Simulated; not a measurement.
# LaSn3, a composed functional: a self-consistent calculation at fixed positions

Program: an electronic-structure code (development build), plane waves with its own PAW datasets. The cell is strained, with displaced atoms. It was generated, and needn't be a real material.

## Input

Lengths are in Å, energies in eV and positions fractional. Keys for the starting density, mixing and convergence are left out.

```yaml
crystal:
  lattice:
    - [4.75583, 0.009379, -0.030708]
    - [0.009379, 4.79412, 0.022667]
    - [-0.030708, 0.022667, 4.706303]
  atoms:
    - { symbol: La, position: [0.99461, 0.004204, 0.952663] }
    - { symbol: Sn, position: [0.043015, 0.460085, 0.537839] }
    - { symbol: Sn, position: [0.501629, 0.971101, 0.545752] }
    - { symbol: Sn, position: [0.512882, 0.465419, 0.018457] }
kpoints:
  mp_grid: { grid: [4, 4, 4], shift: [0.5, 0.0, 0.0] }
magnetization:
  spin_polarized: false
scf:
  occupations: { method: fermi_dirac }
  lower_state_search: "off"
hamiltonian:
  pseudopotentials: { kind: paw }
  xc: { exchange: { b88: 0.2, pbe: 0.8 }, correlation: pbe }
basis:
  ecutwfc: 420
```

## Result

- Free energy: -24341.1142 eV per cell, -6085.2785 eV per atom (its zero depends on the PAW datasets)
- Energy extrapolated to zero smearing: -24341.0650 eV per cell
- Valence electrons: 53
- k-points at the start of the run: 32
- Spin: not polarised

Electrons near each atom are the smooth valence density's integral over a sphere (radii in Å: La 1.40, Sn 1.40). The spheres may overlap, only waves up to 11 Å⁻¹ are summed, and the values aren't ionic charges.

| Atom | Electrons |
|---|---|
| La 1 | 8.36 |
| Sn 2 | 12.28 |
| Sn 3 | 12.27 |
| Sn 4 | 12.24 |

Long-wave Fourier components of the smooth valence density, as the integral over the cell of the density times exp(-iG·r), in electrons:

| h k l | d, Å | Re | Im |
|---|---|---|---|
| 0 1 0 | 4.794 | -3.45 | -3.32 |
| 1 0 0 | 4.755 | -4.25 | -1.66 |
| 0 0 1 | 4.706 | -3.53 | 6.50 |
| 1 1 0 | 3.383 | -4.14 | -0.12 |
| 0 1 1 | 3.374 | -4.26 | 1.46 |
| 1 -1 0 | 3.369 | -3.25 | 3.85 |
| 1 0 -1 | 3.367 | -4.72 | 1.13 |
| 0 1 -1 | 3.342 | -4.08 | -4.33 |
| 1 0 1 | 3.323 | -3.59 | 5.01 |
| 1 -1 -1 | 2.760 | 25.4 | -3.55 |
| 1 1 -1 | 2.750 | 24.5 | 5.85 |
| 1 1 1 | 2.744 | 25.4 | -1.62 |
| 1 -1 1 | 2.719 | 21.8 | -10.4 |
| 0 2 0 | 2.397 | 20.1 | 8.04 |

This state isn't known to be the ground state.
